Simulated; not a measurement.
# Na4HgAs2, a composed functional: a self-consistent calculation at fixed positions

Program: an electronic-structure code (development build), plane waves with its own PAW datasets. The cell is a known structure type with other elements put in, at an estimated volume. It was generated, and needn't be a real material.

## Input

Lengths are in Å, energies in eV and positions fractional. Keys for the starting density, mixing and convergence are left out.

```yaml
crystal:
  lattice:
    - [5.144097, 0.0, 0.0]
    - [-2.572049, 4.454924, 0.0]
    - [0.0, -2.969946, 8.712846]
  atoms:
    - { symbol: Na, position: [0.2075, 0.415, 0.6225] }
    - { symbol: Na, position: [0.7925, 0.585, 0.3775] }
    - { symbol: Hg, position: [0.0, 0.0, 0.0] }
    - { symbol: As, position: [0.0933, 0.1866, 0.2799] }
    - { symbol: As, position: [0.9067, 0.8134, 0.7201] }
    - { symbol: Na, position: [0.4019, 0.8038, 0.2057] }
    - { symbol: Na, position: [0.5981, 0.1962, 0.7943] }
kpoints:
  mp_grid: { grid: [4, 4, 2], shift: [0.0, 0.5, 0.0] }
magnetization:
  spin_polarized: false
scf:
  occupations: { method: cold, width: 0.0813 }
  lower_state_search: "off"
hamiltonian:
  pseudopotentials: { kind: paw }
  xc: { exchange: { b88: 0.13, slater: 0.87 }, correlation: pbe }
basis:
  ecutwfc: 420
```

## Result

- Free energy: -28830.2763 eV per cell, -4118.6109 eV per atom (its zero depends on the PAW datasets)
- Energy extrapolated to zero smearing: -28830.2763 eV per cell
- Valence electrons: 86
- k-points at the start of the run: 12
- Spin: not polarised

Electrons near each atom are the smooth valence density's integral over a sphere (radii in Å: Na 1.40, Hg 1.40, As 1.40). The spheres may overlap, only waves up to 11 Å⁻¹ are summed, and the values aren't ionic charges.

| Atom | Electrons |
|---|---|
| Na 1 | 8.27 |
| Na 2 | 8.27 |
| Hg 3 | 18.70 |
| As 4 | 14.05 |
| As 5 | 14.05 |
| Na 6 | 8.26 |
| Na 7 | 8.26 |

Long-wave Fourier components of the smooth valence density, as its integral over the cell times exp(-iG·r), in electrons:

| h k l | d, Å | Re | Im |
|---|---|---|---|
| 0 0 1 | 8.713 | 5.85 | 0.00 |
| 0 1 -1 | 4.392 | 28.0 | 0.00 |
| 1 0 0 | 4.392 | 28.0 | 0.00 |
| 1 -1 0 | 4.392 | 28.0 | 0.00 |
| 0 0 2 | 4.356 | -19.7 | 0.00 |
| 0 1 0 | 4.217 | 17.0 | 0.00 |
| 1 0 -1 | 4.217 | 17.0 | 0.00 |
| 1 -1 1 | 4.217 | 17.0 | 0.00 |
| 0 1 -2 | 3.681 | -5.71 | 0.00 |
| 1 0 1 | 3.681 | -5.72 | 0.00 |
| 1 -1 -1 | 3.681 | -5.72 | 0.00 |
| 0 1 1 | 3.391 | 19.8 | 0.00 |
| 1 0 -2 | 3.391 | 19.8 | 0.00 |
| 1 -1 2 | 3.391 | 19.8 | 0.00 |

This state isn't known to be the ground state.
